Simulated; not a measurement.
# Te4O8La8, r2SCAN: a self-consistent calculation at fixed positions

Program: an electronic-structure code (development build), plane waves with its own PAW datasets. The cell is strained, with displaced atoms. It was generated, and needn't be a real material.

## Input

Lengths are in Å, energies in eV and positions fractional. Keys for the starting density, mixing and convergence are left out.

```yaml
crystal:
  lattice:
    - [-2.026233, 2.0266, 6.435111]
    - [8.106233, -0.000157, 0.000459]
    - [-0.000157, 8.106006, 7.5e-05]
  atoms:
    - { symbol: Te, position: [0.006752, 0.018422, 0.004654] }
    - { symbol: Te, position: [0.994775, 0.503491, 0.999569] }
    - { symbol: Te, position: [0.01677, 0.006678, 0.500205] }
    - { symbol: Te, position: [0.013215, 0.518475, 0.497584] }
    - { symbol: O, position: [0.503055, 0.396863, 0.876713] }
    - { symbol: O, position: [0.48518, 0.875473, 0.871729] }
    - { symbol: O, position: [0.495785, 0.378256, 0.372001] }
    - { symbol: O, position: [0.508191, 0.883945, 0.366892] }
    - { symbol: O, position: [0.484746, 0.127707, 0.659555] }
    - { symbol: O, position: [0.506557, 0.642409, 0.619228] }
    - { symbol: O, position: [0.509428, 0.151055, 0.113063] }
    - { symbol: O, position: [0.49945, 0.631022, 0.118167] }
    - { symbol: La, position: [0.680806, 0.171013, 0.324674] }
    - { symbol: La, position: [0.681835, 0.661927, 0.312823] }
    - { symbol: La, position: [0.681845, 0.17022, 0.839838] }
    - { symbol: La, position: [0.664723, 0.661948, 0.818217] }
    - { symbol: La, position: [0.330979, 0.335799, 0.159376] }
    - { symbol: La, position: [0.317933, 0.833284, 0.156377] }
    - { symbol: La, position: [0.314419, 0.330114, 0.689756] }
    - { symbol: La, position: [0.347201, 0.825013, 0.64786] }
kpoints:
  mp_grid: { grid: [3, 3, 3], shift: [0.5, 0.0, 0.0] }
magnetization:
  spin_polarized: false
scf:
  occupations: { method: fermi_dirac }
  lower_state_search: "off"
hamiltonian:
  pseudopotentials: { kind: paw }
  xc: r2scan
basis:
  ecutwfc: 500
```

## Result

- Free energy: -82687.7301 eV per cell, -4134.3865 eV per atom (its zero depends on the PAW datasets)
- Energy extrapolated to zero smearing: -82687.7300 eV per cell
- Valence electrons: 200
- k-points at the start of the run: 14
- Spin: not polarised

Electrons near each atom are the smooth valence density's integral over a sphere (radii in Å: Te 1.40, O 0.95, La 1.40). The spheres may overlap, only waves up to 11 Å⁻¹ are summed, and the values aren't ionic charges.

| Atom | Electrons |
|---|---|
| Te 1 | 14.26 |
| Te 2 | 14.27 |
| Te 3 | 14.23 |
| Te 4 | 14.24 |
| O 5 | 5.87 |
| O 6 | 5.80 |
| O 7 | 5.77 |
| O 8 | 5.80 |
| O 9 | 5.77 |
| O 10 | 5.87 |
| O 11 | 5.84 |
| O 12 | 5.80 |
| La 13 | 8.25 |
| La 14 | 8.31 |
| La 15 | 8.38 |
| La 16 | 8.50 |
| La 17 | 8.44 |
| La 18 | 8.29 |
| La 19 | 8.30 |
| La 20 | 8.54 |

Long-wave Fourier components of the smooth valence density, as the integral over the cell of the density times exp(-iG·r), in electrons:

| h k l | d, Å | Re | Im |
|---|---|---|---|
| 0 1 0 | 7.732 | -1.75 | -0.22 |
| 0 0 1 | 7.732 | 3.69 | 0.30 |
| 1 0 0 | 6.435 | -20.2 | -2.58 |
| 1 0 1 | 5.892 | -0.37 | -0.47 |
| 1 -1 0 | 5.892 | 0.75 | 0.12 |
| 0 1 1 | 5.732 | -0.89 | -4.99 |
| 0 1 -1 | 5.236 | -1.11 | -5.13 |
| 1 -1 1 | 5.236 | -1.30 | -0.14 |
| 1 1 0 | 4.346 | 1.07 | -3.25 |
| 1 0 -1 | 4.346 | -3.50 | 3.98 |
| 1 1 1 | 4.280 | 3.51 | -2.48 |
| 1 -1 -1 | 4.280 | 1.80 | -0.17 |
| 0 2 0 | 3.866 | 20.8 | -6.93 |
| 1 0 2 | 3.866 | 24.5 | -4.34 |

This state isn't known to be the ground state.
